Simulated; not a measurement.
# Os4Pu2, revPBE +U with spin-orbit coupling: a self-consistent calculation at fixed positions

Program: an electronic-structure code (development build), plane waves with its own PAW datasets. The cell matches entry 2300520 of the Crystallography Open Database, at 1.009 times its volume per atom.

## Input

Lengths are in Å, energies in eV and positions fractional. Keys for the starting density, mixing and convergence are left out.

```yaml
crystal:
  lattice:
    - [0.0, 3.776012, 3.776012]
    - [3.776012, 0.0, 3.776012]
    - [3.776012, 3.776012, 0.0]
  atoms:
    - { symbol: Os, position: [0.625, 0.625, 0.625] }
    - { symbol: Os, position: [0.125, 0.625, 0.625] }
    - { symbol: Os, position: [0.625, 0.625, 0.125] }
    - { symbol: Os, position: [0.625, 0.125, 0.625] }
    - { symbol: Pu, position: [0.0, 0.0, 0.0] }
    - { symbol: Pu, position: [0.25, 0.25, 0.25] }
kpoints:
  mp_grid: { grid: [4, 4, 4], shift: [0.0, 0.0, 0.0] }
magnetization:
  noncollinear: true
  spin_orbit: true
scf:
  occupations: { method: cold, width: 0.0226 }
hamiltonian:
  pseudopotentials: { kind: paw_fr }
  xc: revpbe
  hubbard:
    projectors: all-electron-ortho-atomic
    sites: [{ species: Pu, l: f, u: 7.3, j: 0.5 }]
    double_counting: amf
basis:
  ecutwfc: 420
```

## Result

- Free energy: -76078.7600 eV per cell, -12679.7933 eV per atom (its zero depends on the PAW datasets)
- Energy extrapolated to zero smearing: -76078.7591 eV per cell
- Valence electrons: 96
- k-points at the start of the run: 8
- Spin: spinor wavefunctions, with every site's spin moment under 0.01 μB

Electrons near each atom are the smooth valence density's integral over a sphere (radii in Å: Os 1.40, Pu 1.40). The spheres may overlap, only waves up to 11 Å⁻¹ are summed, and the values aren't ionic charges.

| Atom | Electrons |
|---|---|
| Os 1 | 15.01 |
| Os 2 | 15.01 |
| Os 3 | 15.01 |
| Os 4 | 15.01 |
| Pu 5 | 13.54 |
| Pu 6 | 13.54 |

Eigenvalues of the Hubbard occupation matrices (spin and orbital together):

- Pu 5 5f: 0.01 0.01 0.01 0.01 0.01 0.01 0.01 0.01 0.90 0.90 0.90 0.90 0.95 0.95
- Pu 6 5f: 0.01 0.01 0.01 0.01 0.01 0.01 0.01 0.01 0.90 0.90 0.90 0.90 0.95 0.95

Long-wave Fourier components of the smooth valence density, as the integral over the cell of the density times exp(-iG·r), in electrons:

| h k l | d, Å | Re | Im |
|---|---|---|---|
| 0 1 0 | 4.360 | -6.09 | 6.09 |
| 1 0 0 | 4.360 | -6.09 | 6.09 |
| 1 1 1 | 4.360 | -6.09 | -6.09 |
| 0 0 1 | 4.360 | -6.09 | 6.09 |
| 1 -1 0 | 2.670 | 12.7 | 0.00 |
| 0 1 -1 | 2.670 | 12.7 | 0.00 |
| 1 0 -1 | 2.670 | 12.7 | 0.00 |
| 1 2 1 | 2.670 | 12.7 | 0.00 |
| 2 1 1 | 2.670 | 12.7 | 0.00 |
| 1 1 2 | 2.670 | 12.7 | 0.00 |
| 0 2 1 | 2.277 | 13.8 | 13.8 |
| 1 1 -1 | 2.277 | 13.8 | -13.8 |
| 1 2 0 | 2.277 | 13.8 | 13.8 |
| 1 -1 1 | 2.277 | 13.8 | -13.8 |

This state isn't known to be the ground state. An open f shell has many self-consistent states, and a run often ends in a higher one.
